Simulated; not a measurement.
# K2Zn2As2, a composed functional: a self-consistent calculation at fixed positions

Program: an electronic-structure code (development build), plane waves with its own PAW datasets. The cell matches entry 7221178 of the Crystallography Open Database, at 1.050 times its volume per atom.

## Input

Lengths are in Å, energies in eV and positions fractional. Keys for the starting density, mixing and convergence are left out.

```yaml
crystal:
  lattice:
    - [4.299114, 0.0, 0.0]
    - [-2.149557, 3.723145, 0.0]
    - [0.0, 0.0, 10.401213]
  atoms:
    - { symbol: K, position: [0.0, 0.0, 0.0] }
    - { symbol: K, position: [0.0, 0.0, 0.5] }
    - { symbol: Zn, position: [0.3333, 0.6667, 0.75] }
    - { symbol: Zn, position: [0.6666, 0.3333, 0.25] }
    - { symbol: As, position: [0.3333, 0.6667, 0.25] }
    - { symbol: As, position: [0.6666, 0.3333, 0.75] }
kpoints:
  mp_grid: { grid: [5, 5, 2], shift: [0.0, 0.0, 0.5] }
magnetization:
  spin_polarized: false
scf:
  occupations: { method: fermi_dirac, width: 0.0115 }
  lower_state_search: "off"
hamiltonian:
  pseudopotentials: { kind: paw }
  xc: { exchange: r2scan, correlation: pbesol }
basis:
  ecutwfc: 500
```

## Result

- Free energy: -19496.9872 eV per cell, -3249.4979 eV per atom (its zero depends on the PAW datasets)
- Energy extrapolated to zero smearing: -19496.9872 eV per cell
- Valence electrons: 72
- k-points at the start of the run: 9
- Spin: not polarised

Electrons near each atom are the smooth valence density's integral over a sphere (radii in Å: K 1.40, Zn 1.40, As 1.40). The spheres may overlap, only waves up to 11 Å⁻¹ are summed, and the values aren't ionic charges.

| Atom | Electrons |
|---|---|
| K 1 | 7.85 |
| K 2 | 7.85 |
| Zn 3 | 11.24 |
| Zn 4 | 11.24 |
| As 5 | 14.16 |
| As 6 | 14.16 |

Long-wave Fourier components of the smooth valence density, as its integral over the cell times exp(-iG·r), in electrons:

| h k l | d, Å | Re | Im |
|---|---|---|---|
| 0 0 2 | 5.201 | -33.0 | 0.00 |
| 0 1 0 | 3.723 | -8.92 | 0.00 |
| 1 0 0 | 3.723 | -8.94 | -0.01 |
| 1 -1 0 | 3.723 | -8.94 | -0.01 |
| 0 1 1 | 3.505 | 3.62 | 0.00 |
| 0 1 -1 | 3.505 | -3.62 | 0.00 |
| 1 0 1 | 3.505 | -3.62 | 0.00 |
| 1 0 -1 | 3.505 | 3.62 | 0.00 |
| 1 -1 1 | 3.505 | 3.62 | 0.00 |
| 1 -1 -1 | 3.505 | -3.62 | 0.00 |
| 0 1 2 | 3.027 | 28.8 | 0.00 |
| 0 1 -2 | 3.027 | 28.8 | 0.00 |
| 1 0 2 | 3.027 | 28.8 | 0.01 |
| 1 0 -2 | 3.027 | 28.8 | 0.01 |

This state isn't known to be the ground state.
